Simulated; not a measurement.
# PbCoO3, PBEsol with spin-orbit coupling: a self-consistent calculation at fixed positions

Program: an electronic-structure code (development build), plane waves with its own PAW datasets. The cell is a known structure type with other elements put in, at an estimated volume. It was generated, and needn't be a real material.

## Input

Lengths are in Å, energies in eV and positions fractional. Keys for the starting density, mixing and convergence are left out.

```yaml
crystal:
  lattice:
    - [3.85299426, 0.0, 0.0]
    - [0.0, 3.85299426, 0.0]
    - [0.0, 0.0, 4.12601801]
  atoms:
    - { symbol: Pb, position: [0.0, 0.0, 0.0] }
    - { symbol: Co, position: [0.5, 0.5, 0.54], spin: 3, spin_axis: [1.0, 0.0, 0.0] }
    - { symbol: O, position: [0.5, 0.5, 0.118] }
    - { symbol: O, position: [0.5, 0.0, 0.621] }
    - { symbol: O, position: [0.0, 0.5, 0.621] }
kpoints:
  mp_grid: { grid: [5, 5, 4], shift: [0.0, 0.0, 0.0] }
magnetization:
  noncollinear: true
  spin_orbit: true
scf:
  occupations: { method: fermi_dirac }
hamiltonian:
  pseudopotentials: { kind: paw_fr }
  xc: pbesol
basis:
  ecutwfc: 420
```

## Result

- Free energy: -18565.0250 eV per cell, -3713.0050 eV per atom (its zero depends on the PAW datasets)
- Energy extrapolated to zero smearing: -18564.9619 eV per cell
- Valence electrons: 49
- k-points at the start of the run: 45
- Spin: spinor wavefunctions
- Total spin moment of the cell: about (2.0, 0.0, 0.0) μB

Electrons near each atom are the smooth valence density's integral over a sphere (radii in Å: Pb 1.40, Co 1.39, O 0.95). The spheres may overlap, only waves up to 11 Å⁻¹ are summed, and the values aren't ionic charges. The spin moments are the program's own, under a smooth weight round each atom that overlaps its neighbours', so an atom can show some of a neighbour's spin and they needn't add up to the total.

| Atom | Electrons | Spin moment (x, y, z), μB |
|---|---|---|
| Pb 1 | 11.82 | 0.03, 0.00, 0.00 |
| Co 2 | 17.51 | 1.38, 0.00, 0.00 |
| O 3 | 5.56 | 0.41, 0.00, 0.00 |
| O 4 | 5.57 | 0.21, 0.00, 0.00 |
| O 5 | 5.57 | 0.21, 0.00, 0.00 |

Long-wave Fourier components of the smooth valence density, as the integral over the cell of the density times exp(-iG·r), in electrons:

| h k l | d, Å | Re | Im |
|---|---|---|---|
| 0 0 1 | 4.126 | -7.67 | 7.06 |
| 0 1 0 | 3.853 | -9.51 | 0.00 |
| 1 0 0 | 3.853 | -9.51 | 0.00 |
| 0 1 1 | 2.816 | 15.4 | -0.11 |
| 0 1 -1 | 2.816 | 15.4 | 0.11 |
| 1 0 1 | 2.816 | 15.4 | -0.11 |
| 1 0 -1 | 2.816 | 15.4 | 0.11 |
| 1 1 0 | 2.724 | 14.3 | 0.00 |
| 1 -1 0 | 2.724 | 14.3 | 0.00 |
| 1 1 1 | 2.273 | 2.71 | -4.61 |
| 1 1 -1 | 2.273 | 2.71 | 4.61 |
| 1 -1 1 | 2.273 | 2.71 | -4.61 |
| 1 -1 -1 | 2.273 | 2.71 | 4.61 |
| 0 0 2 | 2.063 | 13.7 | -14.0 |

This state isn't known to be the ground state.
